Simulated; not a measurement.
# B12Si2, PBE: a self-consistent calculation at fixed positions

Program: an electronic-structure code (development build), plane waves with its own PAW datasets. The cell is a slab in vacuum. It was generated, and needn't be a real material.

## Input

Lengths are in Å, energies in eV and positions fractional. Keys for the starting density, mixing and convergence are left out.

```yaml
crystal:
  lattice:
    - [4.123974, 0.0, 0.0]
    - [0.0243, -4.113332, 0.0]
    - [0.0, 0.0, 19.351816]
  atoms:
    - { symbol: B, position: [0.51683, 0.252036, 0.029702] }
    - { symbol: B, position: [0.537812, 0.2034, 0.248946] }
    - { symbol: B, position: [0.25415, 0.417003, 0.035965] }
    - { symbol: B, position: [0.182202, 0.478758, 0.24439] }
    - { symbol: B, position: [0.501579, 0.819786, 0.022132] }
    - { symbol: B, position: [0.538596, 0.822424, 0.247863] }
    - { symbol: B, position: [0.734046, 0.507425, 0.023567] }
    - { symbol: B, position: [0.759029, 0.499967, 0.232061] }
    - { symbol: B, position: [0.479473, 0.473529, 0.174628] }
    - { symbol: B, position: [0.528168, 0.49654, 0.389758] }
    - { symbol: B, position: [0.477508, 0.465969, 0.091295] }
    - { symbol: B, position: [0.488655, 0.534217, 0.31841] }
    - { symbol: Si, position: [0.004718, 0.052445, 0.143583] }
    - { symbol: Si, position: [0.001142, 0.041778, 0.363975] }
kpoints:
  mp_grid: { grid: [5, 5, 1], shift: [0.0, 0.5, 0.0] }
magnetization:
  spin_polarized: false
scf:
  occupations: { method: fermi_dirac }
  lower_state_search: "off"
hamiltonian:
  pseudopotentials: { kind: paw }
  xc: pbe
basis:
  ecutwfc: 420
```

## Result

- Free energy: -3121.0345 eV per cell, -222.9310 eV per atom (its zero depends on the PAW datasets)
- Energy extrapolated to zero smearing: -3120.9466 eV per cell
- Valence electrons: 44
- k-points at the start of the run: 13
- Spin: not polarised

Electrons near each atom are the smooth valence density's integral over a sphere (radii in Å: B 1.15, Si 1.40). The spheres may overlap, only waves up to 11 Å⁻¹ are summed, and the values aren't ionic charges.

| Atom | Electrons |
|---|---|
| B 1 | 4.47 |
| B 2 | 3.58 |
| B 3 | 3.80 |
| B 4 | 3.03 |
| B 5 | 2.90 |
| B 6 | 3.36 |
| B 7 | 3.60 |
| B 8 | 3.77 |
| B 9 | 3.44 |
| B 10 | 2.74 |
| B 11 | 4.08 |
| B 12 | 3.44 |
| Si 13 | 2.56 |
| Si 14 | 2.51 |

Long-wave Fourier components of the smooth valence density, as its integral over the cell times exp(-iG·r), in electrons:

| h k l | d, Å | Re | Im |
|---|---|---|---|
| 0 0 1 | 19.352 | 12.3 | -28.5 |
| 0 0 2 | 9.676 | -3.63 | -4.63 |
| 0 0 3 | 6.451 | 8.03 | -1.46 |
| 0 0 4 | 4.838 | 6.74 | -4.85 |
| 1 0 0 | 4.124 | -11.5 | 1.13 |
| 0 1 0 | 4.113 | -9.88 | -3.13 |
| 1 0 1 | 4.033 | -3.70 | 6.52 |
| 1 0 -1 | 4.033 | -5.15 | -6.78 |
| 0 1 1 | 4.023 | -5.07 | 4.38 |
| 0 1 -1 | 4.023 | -1.72 | -8.05 |
| 0 0 5 | 3.870 | 6.27 | -7.45 |
| 1 0 2 | 3.794 | -1.03 | 0.89 |
| 1 0 -2 | 3.794 | 0.18 | -1.88 |
| 0 1 2 | 3.785 | -1.15 | 0.88 |

This state isn't known to be the ground state.
